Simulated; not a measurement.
# Ca2Li2Si2O10, r2SCAN: a self-consistent calculation at fixed positions

Program: an electronic-structure code (development build), plane waves with its own PAW datasets. The cell is a known structure type with other elements put in, then strained and with its atoms displaced. It was generated, and needn't be a real material.

## Input

Lengths are in Å, energies in eV and positions fractional. Keys for the starting density, mixing and convergence are left out.

```yaml
crystal:
  lattice:
    - [3.28378, 4.371327, 0.002707]
    - [3.257292, -4.351419, -0.001588]
    - [2.8383, 0.005458, -6.461971]
  atoms:
    - { symbol: Ca, position: [0.152027, 0.825257, 0.264965] }
    - { symbol: Ca, position: [0.851537, 0.187104, 0.729928] }
    - { symbol: Li, position: [0.499983, 0.512803, 0.989645] }
    - { symbol: Li, position: [0.466387, 0.475023, 0.516642] }
    - { symbol: Si, position: [0.183487, 0.808587, 0.76] }
    - { symbol: Si, position: [0.807625, 0.153641, 0.252483] }
    - { symbol: O, position: [0.561302, 0.415658, 0.757262] }
    - { symbol: O, position: [0.423147, 0.578743, 0.247469] }
    - { symbol: O, position: [0.241976, 0.120887, 0.58709] }
    - { symbol: O, position: [0.886195, 0.725337, 0.929401] }
    - { symbol: O, position: [0.702955, 0.871492, 0.412892] }
    - { symbol: O, position: [0.121715, 0.242325, 0.104864] }
    - { symbol: O, position: [0.394383, 0.808245, 0.89111] }
    - { symbol: O, position: [0.179329, 0.592081, 0.629137] }
    - { symbol: O, position: [0.642895, 0.186456, 0.099936] }
    - { symbol: O, position: [0.814014, 0.404032, 0.381777] }
kpoints:
  mp_grid: { grid: [4, 4, 3], shift: [0.5, 0.5, 0.5] }
magnetization:
  spin_polarized: false
scf:
  occupations: { method: fermi_dirac }
  lower_state_search: "off"
hamiltonian:
  pseudopotentials: { kind: paw }
  xc: r2scan
basis:
  ecutwfc: 500
```

## Result

- Free energy: -11019.3941 eV per cell, -688.7121 eV per atom (its zero depends on the PAW datasets)
- Energy extrapolated to zero smearing: -11019.0437 eV per cell
- Valence electrons: 94
- k-points at the start of the run: 24
- Spin: not polarised

Electrons near each atom are the smooth valence density's integral over a sphere (radii in Å: Ca 1.40, Li 1.40, Si 1.40, O 0.95). The spheres may overlap, only waves up to 11 Å⁻¹ are summed, and the values aren't ionic charges.

| Atom | Electrons |
|---|---|
| Ca 1 | 8.49 |
| Ca 2 | 8.55 |
| Li 3 | 4.31 |
| Li 4 | 4.41 |
| Si 5 | 6.67 |
| Si 6 | 7.40 |
| O 7 | 5.36 |
| O 8 | 5.33 |
| O 9 | 5.68 |
| O 10 | 5.68 |
| O 11 | 5.80 |
| O 12 | 5.70 |
| O 13 | 5.73 |
| O 14 | 5.76 |
| O 15 | 5.76 |
| O 16 | 5.62 |

Long-wave Fourier components of the smooth valence density, as its integral over the cell times exp(-iG·r), in electrons:

| h k l | d, Å | Re | Im |
|---|---|---|---|
| 0 0 1 | 6.463 | -0.52 | -0.09 |
| 1 0 0 | 4.951 | -0.39 | -0.45 |
| 0 1 0 | 4.924 | -3.57 | -0.28 |
| 1 0 1 | 4.767 | -1.90 | 0.68 |
| 0 1 1 | 4.747 | 4.59 | -0.67 |
| 1 -1 0 | 4.361 | -4.41 | 1.90 |
| 1 -1 -1 | 3.617 | -0.97 | -0.60 |
| 1 -1 1 | 3.613 | 0.41 | -1.63 |
| 1 0 -1 | 3.420 | -2.62 | 1.62 |
| 0 1 -1 | 3.410 | -1.43 | 2.79 |
| 1 1 1 | 3.263 | 1.49 | 0.94 |
| 1 0 2 | 3.243 | -16.4 | -1.04 |
| 0 1 2 | 3.237 | -18.0 | 0.06 |
| 0 0 2 | 3.231 | -8.17 | -0.91 |

This state isn't known to be the ground state.
